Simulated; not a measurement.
# ClI2NLi6, PBE: a self-consistent calculation at fixed positions

Program: an electronic-structure code (development build), plane waves with its own PAW datasets. The cell is a slab in vacuum. It was generated, and needn't be a real material.

## Input

Lengths are in Å, energies in eV and positions fractional. Keys for the starting density, mixing and convergence are left out.

```yaml
crystal:
  lattice:
    - [6.474157, 0.0, 0.0]
    - [-0.201878, -9.063247, 0.0]
    - [0.0, 0.0, 10.360729]
  atoms:
    - { symbol: Cl, position: [0.564076, 0.588008, 0.257593] }
    - { symbol: I, position: [0.072737, 0.335297, 0.257063] }
    - { symbol: I, position: [0.074085, 0.836221, 0.252404] }
    - { symbol: "N", position: [0.567614, 0.084348, 0.254995] }
    - { symbol: Li, position: [0.268087, 0.587795, 0.051551] }
    - { symbol: Li, position: [0.890342, 0.578353, 0.059775] }
    - { symbol: Li, position: [0.410275, 0.084483, 0.138702] }
    - { symbol: Li, position: [0.762147, 0.08344, 0.138472] }
    - { symbol: Li, position: [0.567237, 0.268949, 0.263566] }
    - { symbol: Li, position: [0.575455, 0.900561, 0.250857] }
kpoints:
  mp_grid: { grid: [3, 2, 1], shift: [0.0, 0.5, 0.0] }
magnetization:
  spin_polarized: false
scf:
  occupations: { method: fermi_dirac }
  lower_state_search: "off"
hamiltonian:
  pseudopotentials: { kind: paw }
  xc: pbe
basis:
  ecutwfc: 420
```

## Result

- Free energy: -17720.0399 eV per cell, -1772.0040 eV per atom (its zero depends on the PAW datasets)
- Energy extrapolated to zero smearing: -17719.9532 eV per cell
- Valence electrons: 64
- k-points at the start of the run: 3
- Spin: not polarised

Electrons near each atom are the smooth valence density's integral over a sphere (radii in Å: Cl 1.28, I 1.40, N 1.02, Li 1.40). The spheres may overlap, only waves up to 11 Å⁻¹ are summed, and the values aren't ionic charges.

| Atom | Electrons |
|---|---|
| Cl 1 | 6.14 |
| I 2 | 15.04 |
| I 3 | 15.04 |
| N 4 | 4.87 |
| Li 5 | 2.26 |
| Li 6 | 2.27 |
| Li 7 | 3.86 |
| Li 8 | 3.29 |
| Li 9 | 3.44 |
| Li 10 | 3.50 |

Long-wave Fourier components of the smooth valence density, as its integral over the cell times exp(-iG·r), in electrons:

| h k l | d, Å | Re | Im |
|---|---|---|---|
| 0 0 1 | 10.361 | 6.60 | -56.2 |
| 0 1 0 | 9.063 | 0.83 | -0.34 |
| 0 1 1 | 6.822 | -2.21 | -1.51 |
| 0 1 -1 | 6.822 | 0.56 | 3.83 |
| 1 0 0 | 6.473 | 12.0 | -6.51 |
| 1 0 1 | 5.489 | -5.64 | -10.8 |
| 1 0 -1 | 5.489 | 5.91 | 10.8 |
| 1 -1 0 | 5.324 | -4.99 | 0.18 |
| 1 1 0 | 5.213 | -2.42 | 4.05 |
| 0 0 2 | 5.180 | -40.9 | -5.06 |
| 1 -1 1 | 4.735 | -2.93 | 3.02 |
| 1 -1 -1 | 4.735 | -3.09 | -3.52 |
| 1 1 1 | 4.657 | 1.48 | 4.28 |
| 1 1 -1 | 4.657 | -3.84 | 0.88 |

This state isn't known to be the ground state.
